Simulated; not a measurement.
# Br6Au2Rb2Cl, PBE: a self-consistent calculation at fixed positions

Program: an electronic-structure code (development build), plane waves with its own PAW datasets. The cell is a crystal's, with a point defect. It was generated, and needn't be a real material.

## Input

Lengths are in Å, energies in eV and positions fractional. Keys for the starting density, mixing and convergence are left out.

```yaml
crystal:
  lattice:
    - [-0.074832, 7.445659, -0.076558]
    - [3.282976, -3.813663, 5.643618]
    - [5.379204, 3.725637, -5.604529]
  atoms:
    - { symbol: Br, position: [0.277385, 0.218765, 0.606782] }
    - { symbol: Br, position: [0.655378, 0.745099, 0.356989] }
    - { symbol: Au, position: [0.989993, 0.014764, 0.012715] }
    - { symbol: Rb, position: [0.764922, 0.319708, 0.777355] }
    - { symbol: Rb, position: [0.237355, 0.708662, 0.256556] }
    - { symbol: Au, position: [0.476349, 0.497108, 0.492005] }
    - { symbol: Br, position: [0.302089, 0.229738, 0.140923] }
    - { symbol: Br, position: [0.193138, 0.75701, 0.851481] }
    - { symbol: Br, position: [0.74285, 0.745998, 0.82214] }
    - { symbol: Br, position: [0.794025, 0.25292, 0.153359] }
    - { symbol: Cl, position: [0.63309, 0.416819, 0.189442] }
kpoints:
  mp_grid: { grid: [3, 3, 3], shift: [0.0, 0.5, 0.0] }
magnetization:
  spin_polarized: false
scf:
  occupations: { method: fermi_dirac }
  lower_state_search: "off"
hamiltonian:
  pseudopotentials: { kind: paw }
  xc: pbe
basis:
  ecutwfc: 420
```

## Result

- Free energy: -50611.7802 eV per cell, -4601.0709 eV per atom (its zero depends on the PAW datasets)
- Energy extrapolated to zero smearing: -50611.7243 eV per cell
- Valence electrons: 105
- k-points at the start of the run: 14
- Spin: not polarised

Electrons near each atom are the smooth valence density's integral over a sphere (radii in Å: Br 1.40, Au 1.40, Rb 1.40, Cl 1.28). The spheres may overlap, only waves up to 11 Å⁻¹ are summed, and the values aren't ionic charges.

| Atom | Electrons |
|---|---|
| Br 1 | 6.34 |
| Br 2 | 6.64 |
| Au 3 | 17.94 |
| Rb 4 | 7.46 |
| Rb 5 | 7.43 |
| Au 6 | 18.43 |
| Br 7 | 6.31 |
| Br 8 | 6.08 |
| Br 9 | 6.14 |
| Br 10 | 6.56 |
| Cl 11 | 6.93 |

Long-wave Fourier components of the smooth valence density, as its integral over the cell times exp(-iG·r), in electrons:

| h k l | d, Å | Re | Im |
|---|---|---|---|
| 0 0 1 | 7.476 | 8.39 | -8.11 |
| 1 -1 1 | 6.255 | -4.96 | -6.45 |
| 0 1 0 | 6.233 | -8.32 | -4.06 |
| 1 0 0 | 6.138 | -5.22 | 2.27 |
| 1 -1 0 | 5.669 | 30.3 | -4.06 |
| 0 1 -1 | 5.590 | 30.4 | -6.81 |
| 1 0 1 | 5.537 | 31.0 | 13.2 |
| 0 1 1 | 4.254 | 26.7 | -0.28 |
| 1 -1 2 | 4.234 | 32.4 | 3.19 |
| 1 0 -1 | 4.216 | 33.7 | 0.79 |
| 1 -2 1 | 3.780 | 32.8 | 2.73 |
| 0 0 2 | 3.738 | 8.07 | -2.16 |
| 2 -1 1 | 3.722 | 32.7 | 9.24 |
| 1 -1 -1 | 3.715 | -7.94 | -1.45 |

This state isn't known to be the ground state.
